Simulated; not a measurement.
# Na5SCoO2, PBE: a self-consistent calculation at fixed positions

Program: an electronic-structure code (development build), plane waves with its own PAW datasets. The cell matches entry 1534561 of the Crystallography Open Database, at 0.983 times its volume per atom.

## Input

Lengths are in Å, energies in eV and positions fractional. Keys for the starting density, mixing and convergence are left out.

```yaml
crystal:
  lattice:
    - [4.572098, 0.0, 0.0]
    - [0.0, 4.572098, 0.0]
    - [0.0, 0.0, 8.010643]
  atoms:
    - { symbol: Na, position: [0.0, 0.0, 0.5] }
    - { symbol: S, position: [0.5, 0.5, 0.5] }
    - { symbol: Na, position: [0.0, 0.5, 0.2558] }
    - { symbol: Na, position: [0.5, 0.0, 0.2558] }
    - { symbol: Na, position: [0.0, 0.5, 0.7442] }
    - { symbol: Na, position: [0.5, 0.0, 0.7442] }
    - { symbol: Co, position: [0.0, 0.0, 0.0] }
    - { symbol: O, position: [0.0, 0.0, 0.2187] }
    - { symbol: O, position: [0.0, 0.0, 0.7813] }
kpoints:
  mp_grid: { grid: [4, 4, 3], shift: [0.0, 0.0, 0.5] }
magnetization:
  spin_polarized: false
scf:
  occupations: { method: fermi_dirac }
  lower_state_search: "off"
hamiltonian:
  pseudopotentials: { kind: paw }
  xc: pbe
basis:
  ecutwfc: 420
```

## Result

- Free energy: -14599.1123 eV per cell, -1622.1236 eV per atom (its zero depends on the PAW datasets)
- Energy extrapolated to zero smearing: -14598.9559 eV per cell
- Valence electrons: 80
- k-points at the start of the run: 12
- Spin: not polarised

Electrons near each atom are the smooth valence density's integral over a sphere (radii in Å: Na 1.40, S 1.32, Co 1.39, O 0.95). The spheres may overlap, only waves up to 11 Å⁻¹ are summed, and the values aren't ionic charges.

| Atom | Electrons |
|---|---|
| Na 1 | 8.41 |
| S 2 | 5.26 |
| Na 3 | 8.39 |
| Na 4 | 8.39 |
| Na 5 | 8.39 |
| Na 6 | 8.39 |
| Co 7 | 17.40 |
| O 8 | 5.69 |
| O 9 | 5.69 |

Long-wave Fourier components of the smooth valence density, as its integral over the cell times exp(-iG·r), in electrons:

| h k l | d, Å | Re | Im |
|---|---|---|---|
| 0 0 1 | 8.011 | 3.33 | 0.00 |
| 0 1 0 | 4.572 | 28.9 | 0.00 |
| 1 0 0 | 4.572 | 28.9 | 0.00 |
| 0 0 2 | 4.005 | -13.5 | 0.00 |
| 0 1 1 | 3.971 | 12.8 | 0.00 |
| 0 1 -1 | 3.971 | 12.8 | 0.00 |
| 1 0 1 | 3.971 | 12.8 | 0.00 |
| 1 0 -1 | 3.971 | 12.8 | 0.00 |
| 1 1 0 | 3.233 | 4.89 | 0.00 |
| 1 -1 0 | 3.233 | 4.89 | 0.00 |
| 0 1 2 | 3.013 | 8.08 | 0.00 |
| 0 1 -2 | 3.013 | 8.08 | 0.00 |
| 1 0 2 | 3.013 | 8.08 | 0.00 |
| 1 0 -2 | 3.013 | 8.08 | 0.00 |

This state isn't known to be the ground state.
